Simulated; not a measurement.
# Ho2Ir2O4H4, r2SCAN: a self-consistent calculation at fixed positions

Program: an electronic-structure code (development build), plane waves with its own PAW datasets. The cell is a known structure type with other elements put in, at an estimated volume. It was generated, and needn't be a real material.

## Input

Lengths are in Å, energies in eV and positions fractional. Keys for the starting density, mixing and convergence are left out.

```yaml
crystal:
  lattice:
    - [5.846915, 0.0, 0.0]
    - [0.0, 3.40874, 0.0]
    - [-1.825535, 0.0, 5.952111]
  atoms:
    - { symbol: Ho, position: [0.28667, 0.25, 0.11399] }
    - { symbol: Ho, position: [0.71333, 0.75, 0.88601] }
    - { symbol: Ir, position: [0.233, 0.75, 0.4283] }
    - { symbol: Ir, position: [0.767, 0.25, 0.5717] }
    - { symbol: O, position: [0.1046, 0.75, 0.9101] }
    - { symbol: O, position: [0.8954, 0.25, 0.0899] }
    - { symbol: H, position: [0.1276, 0.75, 0.7698] }
    - { symbol: H, position: [0.8724, 0.25, 0.2302] }
    - { symbol: O, position: [0.5498, 0.75, 0.163] }
    - { symbol: O, position: [0.4502, 0.25, 0.837] }
    - { symbol: H, position: [0.6611, 0.75, 0.303] }
    - { symbol: H, position: [0.3389, 0.25, 0.697] }
kpoints:
  mp_grid: { grid: [3, 5, 3], shift: [0.5, 0.0, 0.0] }
magnetization:
  spin_polarized: false
scf:
  occupations: { method: fermi_dirac }
  lower_state_search: standard
hamiltonian:
  pseudopotentials: { kind: paw }
  xc: r2scan
basis:
  ecutwfc: 500
```

## Result

- Free energy: -48891.2928 eV per cell, -4074.2744 eV per atom (its zero depends on the PAW datasets)
- Energy extrapolated to zero smearing: -48890.9412 eV per cell
- Valence electrons: 104
- k-points at the start of the run: 23 (the crystal's symmetry wasn't imposed)
- Spin: not polarised

Electrons near each atom are the smooth valence density's integral over a sphere (radii in Å: Ho 1.40, Ir 1.40, O 0.95, H 0.66). The spheres may overlap, only waves up to 11 Å⁻¹ are summed, and the values aren't ionic charges.

| Atom | Electrons |
|---|---|
| Ho 1 | 19.35 |
| Ho 2 | 19.35 |
| Ir 3 | 15.78 |
| Ir 4 | 15.78 |
| O 5 | 6.03 |
| O 6 | 6.03 |
| H 7 | 1.20 |
| H 8 | 1.20 |
| O 9 | 6.02 |
| O 10 | 6.02 |
| H 11 | 1.20 |
| H 12 | 1.20 |

Long-wave Fourier components of the smooth valence density, as its integral over the cell times exp(-iG·r), in electrons:

| h k l | d, Å | Re | Im |
|---|---|---|---|
| 0 0 1 | 5.952 | 16.1 | 0.00 |
| 1 0 0 | 5.590 | -6.68 | 0.00 |
| 1 0 -1 | 4.845 | 19.0 | 0.00 |
| 1 0 1 | 3.584 | -27.1 | 0.00 |
| 0 1 0 | 3.409 | -0.04 | 0.00 |
| 1 0 -2 | 3.020 | 10.6 | 0.00 |
| 0 0 2 | 2.976 | 13.8 | 0.00 |
| 0 1 1 | 2.958 | -6.24 | 0.00 |
| 0 1 -1 | 2.958 | 6.17 | 0.00 |
| 1 1 0 | 2.910 | -3.87 | 0.00 |
| 1 -1 0 | 2.910 | 3.89 | 0.00 |
| 2 0 -1 | 2.875 | -1.26 | 0.00 |
| 2 0 0 | 2.795 | -32.6 | 0.00 |
| 1 1 -1 | 2.788 | -24.8 | 0.00 |

This state isn't known to be the ground state.
